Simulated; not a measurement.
# Sc2Fe4, a composed functional: a self-consistent calculation at fixed positions

Program: an electronic-structure code (development build), plane waves with its own PAW datasets. The cell is strained, with displaced atoms. It was generated, and needn't be a real material.

## Input

Lengths are in Å, energies in eV and positions fractional. Keys for the starting density, mixing and convergence are left out.

```yaml
crystal:
  lattice:
    - [-0.026756, 3.614996, 3.641173]
    - [3.641679, -0.057574, 3.671992]
    - [3.573452, 3.577587, 0.010654]
  atoms:
    - { symbol: Sc, position: [0.026898, 0.911954, 0.082591] }
    - { symbol: Sc, position: [0.244757, 0.238492, 0.293834] }
    - { symbol: Fe, position: [0.638481, 0.634003, 0.572986] }
    - { symbol: Fe, position: [0.202522, 0.621089, 0.612143] }
    - { symbol: Fe, position: [0.62039, 0.609481, 0.173122] }
    - { symbol: Fe, position: [0.592713, 0.112013, 0.629083] }
kpoints:
  mp_grid: { grid: [4, 4, 4], shift: [0.5, 0.0, 0.0] }
magnetization:
  spin_polarized: false
scf:
  occupations: { method: gaussian, width: 0.0116 }
  lower_state_search: "off"
hamiltonian:
  pseudopotentials: { kind: paw }
  xc: { exchange: { slater: 0.41, pbe: 0.59 }, correlation: pbesol }
basis:
  ecutwfc: 420
```

## Result

- Free energy: -22016.3757 eV per cell, -3669.3959 eV per atom (its zero depends on the PAW datasets)
- Energy extrapolated to zero smearing: -22016.3753 eV per cell
- Valence electrons: 86
- k-points at the start of the run: 32
- Spin: not polarised

Electrons near each atom are the smooth valence density's integral over a sphere (radii in Å: Sc 1.40, Fe 1.40). The spheres may overlap, only waves up to 11 Å⁻¹ are summed, and the values aren't ionic charges.

| Atom | Electrons |
|---|---|
| Sc 1 | 9.63 |
| Sc 2 | 9.58 |
| Fe 3 | 16.06 |
| Fe 4 | 15.99 |
| Fe 5 | 15.98 |
| Fe 6 | 15.69 |

Long-wave Fourier components of the smooth valence density, as the integral over the cell of the density times exp(-iG·r), in electrons:

| h k l | d, Å | Re | Im |
|---|---|---|---|
| 0 1 0 | 4.255 | -11.3 | 15.3 |
| 1 0 0 | 4.207 | -17.4 | 4.59 |
| 1 1 1 | 4.165 | -13.1 | -6.60 |
| 0 0 1 | 4.149 | -20.3 | 0.70 |
| 1 1 0 | 3.651 | 1.40 | 0.41 |
| 1 0 1 | 3.624 | 12.2 | -3.84 |
| 0 1 1 | 3.620 | 6.74 | 1.97 |
| 1 -1 0 | 2.595 | 11.0 | -0.96 |
| 1 2 1 | 2.585 | 10.4 | -7.60 |
| 0 1 -1 | 2.579 | 7.79 | -2.98 |
| 2 1 1 | 2.565 | 13.0 | 7.57 |
| 1 0 -1 | 2.556 | 11.3 | 3.90 |
| 1 1 2 | 2.528 | 10.8 | -6.52 |
| 1 2 0 | 2.214 | 9.52 | 26.4 |

This state isn't known to be the ground state. Spin polarisation was switched off, and a magnetic state may lie much lower.
